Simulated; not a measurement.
# Zn3F2Ca2Sn2, a composed functional: a self-consistent calculation at fixed positions

Program: an electronic-structure code (development build), plane waves with its own PAW datasets. The cell is a stack of two films. It was generated, and needn't be a real material.

## Input

Lengths are in Å, energies in eV and positions fractional. Keys for the starting density, mixing and convergence are left out.

```yaml
crystal:
  lattice:
    - [3.895499, -0.0421, -0.031794]
    - [-1.91129, -3.359554, -0.000341]
    - [-0.122298, 0.072125, 15.384956]
  atoms:
    - { symbol: Zn, position: [0.252969, 0.489816, 0.097304] }
    - { symbol: F, position: [0.91089, 0.813958, 0.052191] }
    - { symbol: F, position: [0.598566, 0.178824, 0.145984] }
    - { symbol: Ca, position: [0.441789, 0.611174, 0.311777] }
    - { symbol: Ca, position: [0.43382, 0.596866, 0.677867] }
    - { symbol: Zn, position: [0.092177, 0.940885, 0.910486] }
    - { symbol: Zn, position: [0.764041, 0.296428, 0.531489] }
    - { symbol: Sn, position: [0.096801, 0.936815, 0.466861] }
    - { symbol: Sn, position: [0.765509, 0.267061, 0.843991] }
kpoints:
  mp_grid: { grid: [5, 5, 2], shift: [0.5, 0.5, 0.0] }
magnetization:
  spin_polarized: false
scf:
  occupations: { method: fermi_dirac }
  lower_state_search: "off"
hamiltonian:
  pseudopotentials: { kind: paw }
  xc: { exchange: r2scan, correlation: pbesol }
basis:
  ecutwfc: 500
```

## Result

- Free energy: -27359.6427 eV per cell, -3039.9603 eV per atom (its zero depends on the PAW datasets)
- Energy extrapolated to zero smearing: -27359.5764 eV per cell
- Valence electrons: 98
- k-points at the start of the run: 26
- Spin: not polarised

Electrons near each atom are the smooth valence density's integral over a sphere (radii in Å: Zn 1.40, F 0.96, Ca 1.40, Sn 1.40). The spheres may overlap, only waves up to 11 Å⁻¹ are summed, and the values aren't ionic charges.

| Atom | Electrons |
|---|---|
| Zn 1 | 10.64 |
| F 2 | 6.67 |
| F 3 | 6.65 |
| Ca 4 | 8.34 |
| Ca 5 | 8.36 |
| Zn 6 | 11.40 |
| Zn 7 | 11.60 |
| Sn 8 | 12.48 |
| Sn 9 | 12.46 |

Long-wave Fourier components of the smooth valence density, as its integral over the cell times exp(-iG·r), in electrons:

| h k l | d, Å | Re | Im |
|---|---|---|---|
| 0 0 1 | 15.383 | 5.18 | 2.39 |
| 0 0 2 | 7.691 | 17.8 | 0.77 |
| 0 0 3 | 5.128 | -20.8 | -4.68 |
| 0 0 4 | 3.846 | -12.3 | -8.09 |
| 1 0 0 | 3.406 | 5.33 | 1.05 |
| 0 1 0 | 3.380 | -0.59 | -4.04 |
| 1 -1 0 | 3.344 | -1.37 | -3.62 |
| 1 0 -1 | 3.339 | 13.9 | -9.01 |
| 1 0 1 | 3.313 | -3.88 | 2.49 |
| 0 1 -1 | 3.308 | -4.47 | -2.16 |
| 0 1 1 | 3.295 | 7.20 | 4.70 |
| 1 -1 -1 | 3.273 | -1.68 | 6.25 |
| 1 -1 1 | 3.261 | 7.46 | -4.13 |
| 1 0 -2 | 3.136 | 23.4 | -12.1 |

This state isn't known to be the ground state.
